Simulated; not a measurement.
# MgSi2, PBEsol: a self-consistent calculation at fixed positions

Program: an electronic-structure code (development build), plane waves with its own PAW datasets. The cell is a known structure type with other elements put in, then strained and with its atoms displaced. It was generated, and needn't be a real material.

## Input

Lengths are in Å, energies in eV and positions fractional. Keys for the starting density, mixing and convergence are left out.

```yaml
crystal:
  lattice:
    - [1.719774, 3.049115, 0.016668]
    - [-1.718566, 3.048418, -0.012537]
    - [0.033302, 0.002719, 4.014819]
  atoms:
    - { symbol: Mg, position: [0.989905, 0.995166, 0.99802] }
    - { symbol: Si, position: [0.393117, 0.29335, 0.451022] }
    - { symbol: Si, position: [0.697319, 0.645058, 0.519124] }
kpoints:
  mp_grid: { grid: [6, 6, 5], shift: [0.5, 0.5, 0.5] }
magnetization:
  spin_polarized: false
scf:
  occupations: { method: gaussian, width: 0.1064 }
  lower_state_search: "off"
hamiltonian:
  pseudopotentials: { kind: paw }
  xc: pbesol
basis:
  ecutwfc: 420
```

## Result

- Free energy: -3152.1927 eV per cell, -1050.7309 eV per atom (its zero depends on the PAW datasets)
- Energy extrapolated to zero smearing: -3152.1873 eV per cell
- Valence electrons: 18
- k-points at the start of the run: 90
- Spin: not polarised

Electrons near each atom are the smooth valence density's integral over a sphere (radii in Å: Mg 1.40, Si 1.40). The spheres may overlap, only waves up to 11 Å⁻¹ are summed, and the values aren't ionic charges.

| Atom | Electrons |
|---|---|
| Mg 1 | 9.18 |
| Si 2 | 4.48 |
| Si 3 | 4.46 |

Long-wave Fourier components of the smooth valence density, as its integral over the cell times exp(-iG·r), in electrons:

| h k l | d, Å | Re | Im |
|---|---|---|---|
| 0 0 1 | 4.014 | 4.05 | -0.28 |
| 1 1 0 | 3.049 | 5.94 | 0.79 |
| 1 0 0 | 2.995 | 5.75 | 0.86 |
| 0 1 0 | 2.994 | 6.06 | 0.00 |
| 1 1 1 | 2.429 | 7.02 | 0.68 |
| 1 1 -1 | 2.426 | 6.63 | 0.47 |
| 1 0 1 | 2.418 | 6.77 | 0.41 |
| 0 1 -1 | 2.416 | 6.98 | 0.18 |
| 0 1 1 | 2.384 | 6.52 | 0.33 |
| 1 0 -1 | 2.383 | 6.94 | 0.06 |
| 0 0 2 | 2.007 | 5.93 | 0.18 |
| 2 1 0 | 1.750 | 4.84 | 0.95 |
| 1 2 0 | 1.749 | 4.80 | 0.61 |
| 1 -1 0 | 1.719 | 4.82 | 0.35 |

This state isn't known to be the ground state.
